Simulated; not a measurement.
# HGa, PBE: a self-consistent calculation at fixed positions

Program: an electronic-structure code (development build), plane waves with its own PAW datasets. The cell is a known structure type with other elements put in, then strained and with its atoms displaced. It was generated, and needn't be a real material.

## Input

Lengths are in Å, energies in eV and positions fractional. Keys for the starting density, mixing and convergence are left out.

```yaml
crystal:
  lattice:
    - [-0.011536, 2.137612, 2.109183]
    - [2.159723, -0.055469, 2.153116]
    - [2.103096, 2.124918, 0.001158]
  atoms:
    - { symbol: H, position: [0.962789, 0.968838, 0.013753] }
    - { symbol: Ga, position: [0.429789, 0.535352, 0.527165] }
kpoints:
  mp_grid: { grid: [7, 7, 7], shift: [0.0, 0.0, 0.5] }
magnetization:
  spin_polarized: false
scf:
  occupations: { method: fermi_dirac }
  lower_state_search: "off"
hamiltonian:
  pseudopotentials: { kind: paw }
  xc: pbe
basis:
  ecutwfc: 420
```

## Result

- Free energy: -3797.8341 eV per cell, -1898.9170 eV per atom (its zero depends on the PAW datasets)
- Energy extrapolated to zero smearing: -3797.8290 eV per cell
- Valence electrons: 14
- k-points at the start of the run: 172
- Spin: not polarised

Electrons near each atom are the smooth valence density's integral over a sphere (radii in Å: H 0.66, Ga 1.40). The spheres may overlap, only waves up to 11 Å⁻¹ are summed, and the values aren't ionic charges.

| Atom | Electrons |
|---|---|
| H 1 | 0.61 |
| Ga 2 | 11.97 |

Long-wave Fourier components of the smooth valence density, as its integral over the cell times exp(-iG·r), in electrons:

| h k l | d, Å | Re | Im |
|---|---|---|---|
| 0 1 0 | 2.534 | -7.44 | 1.92 |
| 1 0 0 | 2.465 | -6.74 | -3.31 |
| 1 1 1 | 2.448 | -7.49 | -0.20 |
| 0 0 1 | 2.446 | -7.35 | 1.31 |
| 1 0 1 | 2.158 | 7.54 | 2.03 |
| 0 1 1 | 2.136 | 7.19 | -2.72 |
| 1 1 0 | 2.130 | 7.51 | 1.78 |
| 1 -1 0 | 1.542 | 4.59 | 3.41 |
| 0 1 -1 | 1.531 | 5.70 | -0.21 |
| 1 2 1 | 1.524 | 5.57 | -0.82 |
| 2 1 1 | 1.501 | 4.93 | 2.65 |
| 1 1 2 | 1.495 | 5.53 | -0.59 |
| 1 0 -1 | 1.493 | 4.58 | 3.14 |
| 1 -1 1 | 1.320 | -3.95 | -2.22 |

This state isn't known to be the ground state.
